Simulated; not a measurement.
# Ni3Ga3Ti3, a composed functional: a self-consistent calculation at fixed positions

Program: an electronic-structure code (development build), plane waves with its own PAW datasets. The cell is strained, with displaced atoms. It was generated, and needn't be a real material.

## Input

Lengths are in Å, energies in eV and positions fractional. Keys for the starting density, mixing and convergence are left out.

```yaml
crystal:
  lattice:
    - [3.340233, 5.725424, -0.039673]
    - [-3.367046, 5.740905, 0.177573]
    - [-0.101209, 0.037091, 3.032465]
  atoms:
    - { symbol: Ni, position: [0.015518, 0.9783, 0.514422] }
    - { symbol: Ni, position: [0.332069, 0.31675, 0.95213] }
    - { symbol: Ni, position: [0.673444, 0.684883, 0.054134] }
    - { symbol: Ga, position: [0.25032, 0.727887, 0.004141] }
    - { symbol: Ga, position: [0.734444, 0.003601, 0.961156] }
    - { symbol: Ga, position: [0.965137, 0.266993, 0.968373] }
    - { symbol: Ti, position: [0.624776, 0.381502, 0.459718] }
    - { symbol: Ti, position: [0.371733, 0.022241, 0.506532] }
    - { symbol: Ti, position: [0.997208, 0.630589, 0.522397] }
kpoints:
  mp_grid: { grid: [3, 3, 6], shift: [0.5, 0.0, 0.0] }
magnetization:
  spin_polarized: false
scf:
  occupations: { method: fermi_dirac }
  lower_state_search: "off"
hamiltonian:
  pseudopotentials: { kind: paw }
  xc:
    exchange: { pbe: { weight: 1.0, kappa: 0.744, mu: 0.1961 } }
    correlation: { pbe: { weight: 1.0, beta: 0.0607 } }
basis:
  ecutwfc: 420
```

## Result

- Free energy: -36295.0061 eV per cell, -4032.7785 eV per atom (its zero depends on the PAW datasets)
- Energy extrapolated to zero smearing: -36294.9200 eV per cell
- Valence electrons: 129
- k-points at the start of the run: 28
- Spin: not polarised

Electrons near each atom are the smooth valence density's integral over a sphere (radii in Å: Ni 1.38, Ga 1.40, Ti 1.40). The spheres may overlap, only waves up to 11 Å⁻¹ are summed, and the values aren't ionic charges.

| Atom | Electrons |
|---|---|
| Ni 1 | 18.60 |
| Ni 2 | 18.06 |
| Ni 3 | 18.01 |
| Ga 4 | 12.75 |
| Ga 5 | 12.71 |
| Ga 6 | 12.65 |
| Ti 7 | 11.16 |
| Ti 8 | 11.07 |
| Ti 9 | 11.28 |

Long-wave Fourier components of the smooth valence density, as its integral over the cell times exp(-iG·r), in electrons:

| h k l | d, Å | Re | Im |
|---|---|---|---|
| 0 1 0 | 5.791 | 7.43 | 1.14 |
| 1 0 0 | 5.773 | 6.71 | 1.17 |
| 1 1 0 | 5.732 | 3.26 | 3.36 |
| 1 -1 0 | 3.348 | 19.1 | -3.93 |
| 1 2 0 | 3.324 | 15.7 | 3.55 |
| 2 1 0 | 3.314 | 27.2 | -2.97 |
| 0 0 1 | 3.027 | 17.7 | 4.04 |
| 0 2 0 | 2.895 | -6.82 | 0.89 |
| 2 0 0 | 2.887 | -4.23 | 0.20 |
| 2 2 0 | 2.866 | 6.15 | -0.35 |
| 0 1 1 | 2.762 | -6.35 | 2.73 |
| 1 0 -1 | 2.731 | -20.7 | -1.69 |
| 1 1 1 | 2.704 | -23.1 | -0.42 |
| 1 1 -1 | 2.651 | -8.20 | 1.75 |

This state isn't known to be the ground state.
